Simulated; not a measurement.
# BiF5, Hartree-Fock: a self-consistent calculation at fixed positions

Program: an electronic-structure code (development build), plane waves with its own PAW datasets. The cell is strained, with displaced atoms. It was generated, and needn't be a real material.

## Input

Lengths are in Å, energies in eV and positions fractional. Keys for the starting density, mixing and convergence are left out.

```yaml
crystal:
  lattice:
    - [-0.028171, 0.147423, 4.127491]
    - [3.021749, -3.10719, 1.929871]
    - [3.22521, 3.28248, -1.972827]
  atoms:
    - { symbol: Bi, position: [0.988908, 0.994139, 0.962942] }
    - { symbol: F, position: [0.498612, 0.975678, 0.992195] }
    - { symbol: F, position: [0.117497, 0.162023, 0.382223] }
    - { symbol: F, position: [0.25248, 0.596397, 0.21301] }
    - { symbol: F, position: [0.937489, 0.809639, 0.605426] }
    - { symbol: F, position: [0.744822, 0.370769, 0.846372] }
kpoints:
  mp_grid: { grid: [3, 3, 3], shift: [0, 0, 0] }
magnetization:
  spin_polarized: false
scf:
  occupations: { method: fermi_dirac, width: 0.0303 }
hamiltonian:
  pseudopotentials: { kind: paw }
  xc: hf
basis:
  ecutwfc: 420
```

## Result

The hybrid ran on the mesh above. Its free energy and density were then corrected to a 5×4×4 mesh, by adding the change that a PBE run showed between the two meshes.

- Free energy: -16252.9295 eV per cell, -2708.8216 eV per atom (its zero depends on the PAW datasets)
- Valence electrons: 50
- k-points at the start of the run: 14
- Spin: not polarised

Electrons near each atom are the smooth valence density's integral over a sphere (radii in Å: Bi 1.40, F 0.96). The spheres may overlap, only waves up to 11 Å⁻¹ are summed, and the values aren't ionic charges.

| Atom | Electrons |
|---|---|
| Bi 1 | 13.47 |
| F 2 | 6.89 |
| F 3 | 6.78 |
| F 4 | 6.75 |
| F 5 | 6.87 |
| F 6 | 6.94 |

Long-wave Fourier components of the smooth valence density, as the integral over the cell of the density times exp(-iG·r), in electrons:

| h k l | d, Å | Re | Im |
|---|---|---|---|
| 0 0 1 | 4.638 | 11.8 | 1.19 |
| 0 1 0 | 4.387 | 12.4 | 0.84 |
| 1 0 0 | 3.599 | 12.6 | -1.26 |
| 1 0 -1 | 3.464 | 9.71 | 1.65 |
| 1 1 0 | 3.412 | 9.40 | 0.91 |
| 1 1 -1 | 3.376 | 6.45 | -4.07 |
| 0 1 -1 | 3.259 | 6.46 | -3.83 |
| 0 1 1 | 3.120 | 6.03 | 1.69 |
| 1 0 1 | 2.469 | -17.4 | 4.45 |
| 1 -1 0 | 2.408 | 3.05 | -0.70 |
| 1 1 1 | 2.377 | 4.47 | 0.61 |
| 1 0 -2 | 2.341 | 3.67 | 1.75 |
| 1 1 -2 | 2.341 | -16.8 | -5.21 |
| 1 -1 -1 | 2.339 | -16.8 | 1.66 |

This state isn't known to be the ground state.
